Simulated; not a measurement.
# O6Cr2, r2SCAN +U with spin-orbit coupling: a self-consistent calculation at fixed positions

Program: an electronic-structure code (development build), plane waves with its own PAW datasets. The cell matches entry 1535017 of the Crystallography Open Database, at 1.000 times its volume per atom.

## Input

Lengths are in Å, energies in eV and positions fractional. Keys for the starting density, mixing and convergence are left out.

```yaml
crystal:
  lattice:
    - [2.3945, 4.2785, 0.0]
    - [2.3945, -4.2785, 0.0]
    - [0.0, 0.0, -5.743]
  atoms:
    - { symbol: O, position: [0.142, 0.458, 0.75] }
    - { symbol: O, position: [0.458, 0.142, 0.25] }
    - { symbol: Cr, position: [0.9, 0.1, 0.75], spin: 3, spin_axis: [0.0, 0.0, -1.0] }
    - { symbol: Cr, position: [0.1, 0.9, 0.25], spin: 3, spin_axis: [0.0, 0.0, -1.0] }
    - { symbol: O, position: [0.883, 0.883, 0.0] }
    - { symbol: O, position: [0.883, 0.883, 0.5] }
    - { symbol: O, position: [0.658, 0.208, 0.75] }
    - { symbol: O, position: [0.208, 0.658, 0.25] }
kpoints:
  mp_grid: { grid: [4, 4, 3], shift: [0.0, 0.0, 0.0] }
magnetization:
  noncollinear: true
  spin_orbit: true
scf:
  occupations: { method: fermi_dirac, width: 0.1143 }
hamiltonian:
  pseudopotentials: { kind: paw_fr }
  xc: r2scan
  hubbard:
    projectors: all-electron-ortho-atomic
    sites: [{ species: Cr, l: d, u: 3.81, j: 0.62 }]
basis:
  ecutwfc: 500
```

## Result

- Free energy: -10161.4057 eV per cell, -1270.1757 eV per atom (its zero depends on the PAW datasets)
- Energy extrapolated to zero smearing: -10161.4053 eV per cell
- Valence electrons: 64
- k-points at the start of the run: 20
- Spin: spinor wavefunctions, with every site's spin moment under 0.01 μB

Electrons near each atom are the smooth valence density's integral over a sphere (radii in Å: O 0.95, Cr 1.40). The spheres may overlap, only waves up to 11 Å⁻¹ are summed, and the values aren't ionic charges.

| Atom | Electrons |
|---|---|
| O 1 | 5.78 |
| O 2 | 5.78 |
| Cr 3 | 17.01 |
| Cr 4 | 17.01 |
| O 5 | 5.76 |
| O 6 | 5.76 |
| O 7 | 5.77 |
| O 8 | 5.77 |

Eigenvalues of the Hubbard occupation matrices (spin and orbital together):

- Cr 3 3d: 0.39 0.39 0.41 0.41 0.42 0.42 0.45 0.45 0.48 0.48
- Cr 4 3d: 0.39 0.39 0.41 0.41 0.42 0.42 0.45 0.45 0.48 0.48

Long-wave Fourier components of the smooth valence density, as its integral over the cell times exp(-iG·r), in electrons:

| h k l | d, Å | Re | Im |
|---|---|---|---|
| 1 -1 0 | 4.279 | 3.11 | 0.00 |
| 0 1 0 | 4.179 | 21.9 | 0.96 |
| 1 0 0 | 4.179 | 21.9 | 0.96 |
| 1 -1 1 | 3.431 | -24.5 | 0.00 |
| 1 -1 -1 | 3.431 | 24.5 | 0.00 |
| 0 1 1 | 3.379 | 17.6 | -3.74 |
| 0 1 -1 | 3.379 | -17.6 | 3.74 |
| 1 0 1 | 3.379 | -17.6 | 3.74 |
| 1 0 -1 | 3.379 | 17.6 | -3.74 |
| 0 0 2 | 2.872 | -26.2 | 0.00 |
| 1 -2 0 | 2.451 | 5.98 | -13.5 |
| 2 -1 0 | 2.451 | 5.98 | 13.5 |
| 1 1 0 | 2.394 | 15.2 | 17.2 |
| 1 -1 2 | 2.384 | 12.8 | 0.00 |

This state isn't known to be the ground state.
